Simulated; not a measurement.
# AuSb2, r2SCANh: a self-consistent calculation at fixed positions

Program: an electronic-structure code (development build), plane waves with its own PAW datasets. The cell is a known structure type with other elements put in, at an estimated volume. It was generated, and needn't be a real material.

## Input

Lengths are in Å, energies in eV and positions fractional. Keys for the starting density, mixing and convergence are left out.

```yaml
crystal:
  lattice:
    - [0.0, 3.366745, 3.366745]
    - [3.366745, 0.0, 3.366745]
    - [3.366745, 3.366745, 0.0]
  atoms:
    - { symbol: Au, position: [0.0, 0.0, 0.0] }
    - { symbol: Sb, position: [0.25, 0.25, 0.25] }
    - { symbol: Sb, position: [0.75, 0.75, 0.75] }
kpoints:
  mp_grid: { grid: [3, 3, 3], shift: [0, 0, 0] }
magnetization:
  spin_polarized: false
scf:
  occupations: { method: fermi_dirac }
hamiltonian:
  pseudopotentials: { kind: paw }
  xc: r2scanh
basis:
  ecutwfc: 500
```

## Result

The hybrid ran on the mesh above. Its free energy and density were then corrected to a 5×5×5 mesh, by adding the change that an r2SCAN run showed between the two meshes.

- Free energy: -26159.8367 eV per cell, -8719.9456 eV per atom (its zero depends on the PAW datasets)
- Valence electrons: 49
- k-points at the start of the run: 4
- Spin: not polarised

Electrons near each atom are the smooth valence density's integral over a sphere (radii in Å: Au 1.40, Sb 1.40). The spheres may overlap, only waves up to 11 Å⁻¹ are summed, and the values aren't ionic charges.

| Atom | Electrons |
|---|---|
| Au 1 | 17.92 |
| Sb 2 | 13.00 |
| Sb 3 | 13.00 |

Long-wave Fourier components of the smooth valence density, as its integral over the cell times exp(-iG·r), in electrons:

| h k l | d, Å | Re | Im |
|---|---|---|---|
| 0 0 1 | 3.888 | 14.1 | 0.00 |
| 0 1 0 | 3.888 | 14.1 | 0.00 |
| 1 0 0 | 3.888 | 14.1 | 0.00 |
| 1 1 1 | 3.888 | 14.1 | 0.00 |
| 0 1 1 | 3.367 | -6.46 | 0.00 |
| 1 0 1 | 3.367 | -6.46 | 0.00 |
| 1 1 0 | 3.367 | -6.46 | 0.00 |
| 0 1 -1 | 2.381 | 23.4 | 0.00 |
| 1 0 -1 | 2.381 | 23.4 | 0.00 |
| 1 1 2 | 2.381 | 23.4 | 0.00 |
| 1 2 1 | 2.381 | 23.4 | 0.00 |
| 1 -1 0 | 2.381 | 23.4 | 0.00 |
| 2 1 1 | 2.381 | 23.4 | 0.00 |
| 1 1 -1 | 2.030 | 7.15 | 0.00 |

This state isn't known to be the ground state.
